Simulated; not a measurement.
# K2Sn2As2, r2SCAN: a self-consistent calculation at fixed positions

Program: an electronic-structure code (development build), plane waves with its own PAW datasets. The cell matches entry 1008518 of the Crystallography Open Database, at 1.037 times its volume per atom.

## Input

Lengths are in Å, energies in eV and positions fractional. Keys for the starting density, mixing and convergence are left out.

```yaml
crystal:
  lattice:
    - [4.152559, 0.0, 0.0]
    - [-2.076279, 3.596225, 0.0]
    - [0.0, 0.0, 12.973962]
  atoms:
    - { symbol: K, position: [0.3333, 0.6667, 0.0] }
    - { symbol: K, position: [0.6666, 0.3333, 0.5] }
    - { symbol: Sn, position: [0.0, 0.0, 0.2823] }
    - { symbol: Sn, position: [0.0, 0.0, 0.7823] }
    - { symbol: As, position: [0.3333, 0.6667, 0.6795] }
    - { symbol: As, position: [0.6666, 0.3333, 0.1795] }
kpoints:
  mp_grid: { grid: [5, 5, 2], shift: [0.0, 0.0, 0.0] }
magnetization:
  spin_polarized: false
scf:
  occupations: { method: fermi_dirac }
  lower_state_search: "off"
hamiltonian:
  pseudopotentials: { kind: paw }
  xc: r2scan
basis:
  ecutwfc: 500
```

## Result

- Free energy: -24894.3329 eV per cell, -4149.0555 eV per atom (its zero depends on the PAW datasets)
- Energy extrapolated to zero smearing: -24894.3320 eV per cell
- Valence electrons: 76
- k-points at the start of the run: 18
- Spin: not polarised

Electrons near each atom are the smooth valence density's integral over a sphere (radii in Å: K 1.40, Sn 1.40, As 1.40). The spheres may overlap, only waves up to 11 Å⁻¹ are summed, and the values aren't ionic charges.

| Atom | Electrons |
|---|---|
| K 1 | 7.84 |
| K 2 | 7.84 |
| Sn 3 | 12.19 |
| Sn 4 | 12.19 |
| As 5 | 14.06 |
| As 6 | 14.06 |

Long-wave Fourier components of the smooth valence density, as its integral over the cell times exp(-iG·r), in electrons:

| h k l | d, Å | Re | Im |
|---|---|---|---|
| 0 0 2 | 6.487 | -24.4 | -11.5 |
| 0 1 0 | 3.596 | 1.75 | 0.00 |
| 1 0 0 | 3.596 | 1.74 | -0.01 |
| 1 -1 0 | 3.596 | 1.74 | -0.01 |
| 0 1 1 | 3.466 | -17.3 | 1.59 |
| 0 1 -1 | 3.466 | 17.3 | 1.59 |
| 1 0 1 | 3.466 | 17.3 | -1.59 |
| 1 0 -1 | 3.466 | -17.3 | -1.60 |
| 1 -1 1 | 3.466 | -17.3 | 1.59 |
| 1 -1 -1 | 3.466 | 17.3 | 1.60 |
| 0 0 4 | 3.244 | 18.0 | 8.05 |
| 0 1 2 | 3.145 | -14.2 | 14.9 |
| 0 1 -2 | 3.145 | -14.2 | -14.9 |
| 1 0 2 | 3.145 | -14.2 | 14.9 |

This state isn't known to be the ground state.
